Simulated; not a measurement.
# C4O8Rb4, a composed functional: a self-consistent calculation at fixed positions

Program: an electronic-structure code (development build), plane waves with its own PAW datasets. The cell matches entry 4313231 of the Crystallography Open Database, at 1.032 times its volume per atom.

## Input

Lengths are in Å, energies in eV and positions fractional. Keys for the starting density, mixing and convergence are left out.

```yaml
crystal:
  lattice:
    - [11.40894912, 0.0, 0.0]
    - [0.0, 6.36221415, 0.0]
    - [0.0, 0.0, 3.66091995]
  atoms:
    - { symbol: C, position: [0.44022, 0.0632, 0.0] }
    - { symbol: C, position: [0.55978, 0.9368, 0.0] }
    - { symbol: C, position: [0.94022, 0.4368, 0.0] }
    - { symbol: C, position: [0.05978, 0.5632, 0.0] }
    - { symbol: O, position: [0.45168, 0.2584, 0.0] }
    - { symbol: O, position: [0.54832, 0.7416, 0.0] }
    - { symbol: O, position: [0.95168, 0.2416, 0.0] }
    - { symbol: O, position: [0.04832, 0.7584, 0.0] }
    - { symbol: O, position: [0.34863, 0.97059, 0.0] }
    - { symbol: O, position: [0.65137, 0.02941, 0.0] }
    - { symbol: O, position: [0.84863, 0.52941, 0.0] }
    - { symbol: O, position: [0.15137, 0.47059, 0.0] }
    - { symbol: Rb, position: [0.3472, 0.59303, 0.5] }
    - { symbol: Rb, position: [0.6528, 0.40697, 0.5] }
    - { symbol: Rb, position: [0.8472, 0.90697, 0.5] }
    - { symbol: Rb, position: [0.1528, 0.09303, 0.5] }
kpoints:
  mp_grid: { grid: [2, 3, 5], shift: [0.5, 0.5, 0.0] }
magnetization:
  spin_polarized: false
scf:
  occupations: { method: fermi_dirac }
  lower_state_search: "off"
hamiltonian:
  pseudopotentials: { kind: paw }
  xc: { exchange: r2scan, correlation: pbe }
basis:
  ecutwfc: 500
```

## Result

- Free energy: -18671.5471 eV per cell, -1166.9717 eV per atom (its zero depends on the PAW datasets)
- Energy extrapolated to zero smearing: -18671.5471 eV per cell
- Valence electrons: 100
- k-points at the start of the run: 6
- Spin: not polarised

Electrons near each atom are the smooth valence density's integral over a sphere (radii in Å: C 1.06, O 0.95, Rb 1.40). The spheres may overlap, only waves up to 11 Å⁻¹ are summed, and the values aren't ionic charges.

| Atom | Electrons |
|---|---|
| C 1 | 5.89 |
| C 2 | 5.89 |
| C 3 | 5.89 |
| C 4 | 5.89 |
| O 5 | 6.02 |
| O 6 | 6.02 |
| O 7 | 6.02 |
| O 8 | 6.02 |
| O 9 | 6.10 |
| O 10 | 6.10 |
| O 11 | 6.10 |
| O 12 | 6.10 |
| Rb 13 | 7.47 |
| Rb 14 | 7.47 |
| Rb 15 | 7.47 |
| Rb 16 | 7.47 |

Long-wave Fourier components of the smooth valence density, as its integral over the cell times exp(-iG·r), in electrons:

| h k l | d, Å | Re | Im |
|---|---|---|---|
| 2 0 0 | 5.705 | 11.2 | 0.00 |
| 1 1 0 | 5.557 | -9.46 | 0.00 |
| 1 -1 0 | 5.557 | -9.46 | 0.00 |
| 2 1 0 | 4.247 | -0.95 | 0.00 |
| 2 -1 0 | 4.247 | 0.95 | 0.00 |
| 0 0 1 | 3.661 | 30.1 | 0.00 |
| 0 2 0 | 3.181 | 11.9 | 0.00 |
| 2 0 1 | 3.081 | 21.4 | 0.00 |
| 2 0 -1 | 3.081 | 21.4 | 0.00 |
| 1 2 0 | 3.064 | -9.02 | 0.00 |
| 1 -2 0 | 3.064 | 9.02 | 0.00 |
| 1 1 1 | 3.057 | -25.1 | 0.00 |
| 1 1 -1 | 3.057 | -25.1 | 0.00 |
| 1 -1 1 | 3.057 | -25.1 | 0.00 |

This state isn't known to be the ground state.
